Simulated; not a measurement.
# Ba2Au2Sb2, PBE: a self-consistent calculation at fixed positions

Program: an electronic-structure code (development build), plane waves with its own PAW datasets. The cell is strained, with displaced atoms. It was generated, and needn't be a real material.

## Input

Lengths are in Å, energies in eV and positions fractional. Keys for the starting density, mixing and convergence are left out.

```yaml
crystal:
  lattice:
    - [2.337981, 4.138596, 0.069298]
    - [-2.470237, 4.214954, 0.07333]
    - [-0.007906, 0.161489, 9.405217]
  atoms:
    - { symbol: Ba, position: [0.011279, 0.990796, 0.998503] }
    - { symbol: Ba, position: [0.991665, 0.022691, 0.501411] }
    - { symbol: Au, position: [0.317346, 0.349434, 0.245391] }
    - { symbol: Au, position: [0.666157, 0.679124, 0.744159] }
    - { symbol: Sb, position: [0.341432, 0.346862, 0.741651] }
    - { symbol: Sb, position: [0.655387, 0.672295, 0.240753] }
kpoints:
  mp_grid: { grid: [5, 4, 2], shift: [0.5, 0.0, 0.5] }
magnetization:
  spin_polarized: false
scf:
  occupations: { method: gaussian, width: 0.0288 }
  lower_state_search: "off"
hamiltonian:
  pseudopotentials: { kind: paw }
  xc: pbe
basis:
  ecutwfc: 420
```

## Result

- Free energy: -51172.2769 eV per cell, -8528.7128 eV per atom (its zero depends on the PAW datasets)
- Energy extrapolated to zero smearing: -51172.2769 eV per cell
- Valence electrons: 88
- k-points at the start of the run: 20
- Spin: not polarised

Electrons near each atom are the smooth valence density's integral over a sphere (radii in Å: Ba 1.40, Au 1.40, Sb 1.40). The spheres may overlap, only waves up to 11 Å⁻¹ are summed, and the values aren't ionic charges.

| Atom | Electrons |
|---|---|
| Ba 1 | 7.36 |
| Ba 2 | 7.36 |
| Au 3 | 17.86 |
| Au 4 | 17.86 |
| Sb 5 | 13.19 |
| Sb 6 | 13.19 |

Long-wave Fourier components of the smooth valence density, as the integral over the cell of the density times exp(-iG·r), in electrons:

| h k l | d, Å | Re | Im |
|---|---|---|---|
| 0 0 1 | 9.401 | -0.06 | 0.15 |
| 0 0 2 | 4.700 | -42.2 | -4.65 |
| 0 1 0 | 4.223 | -15.8 | 1.60 |
| 1 1 0 | 4.173 | -14.3 | 0.51 |
| 1 0 0 | 4.109 | -14.9 | -0.92 |
| 0 1 1 | 3.879 | -5.84 | 2.39 |
| 1 1 1 | 3.864 | 4.48 | 0.25 |
| 0 1 -1 | 3.827 | 5.93 | 0.05 |
| 1 0 1 | 3.788 | -7.05 | -1.45 |
| 1 1 -1 | 3.767 | -4.41 | -0.07 |
| 1 0 -1 | 3.743 | 7.10 | 0.59 |
| 1 1 2 | 3.175 | 28.2 | 0.45 |
| 0 1 2 | 3.170 | 29.9 | -0.13 |
| 0 0 3 | 3.134 | 0.13 | 0.21 |

This state isn't known to be the ground state.
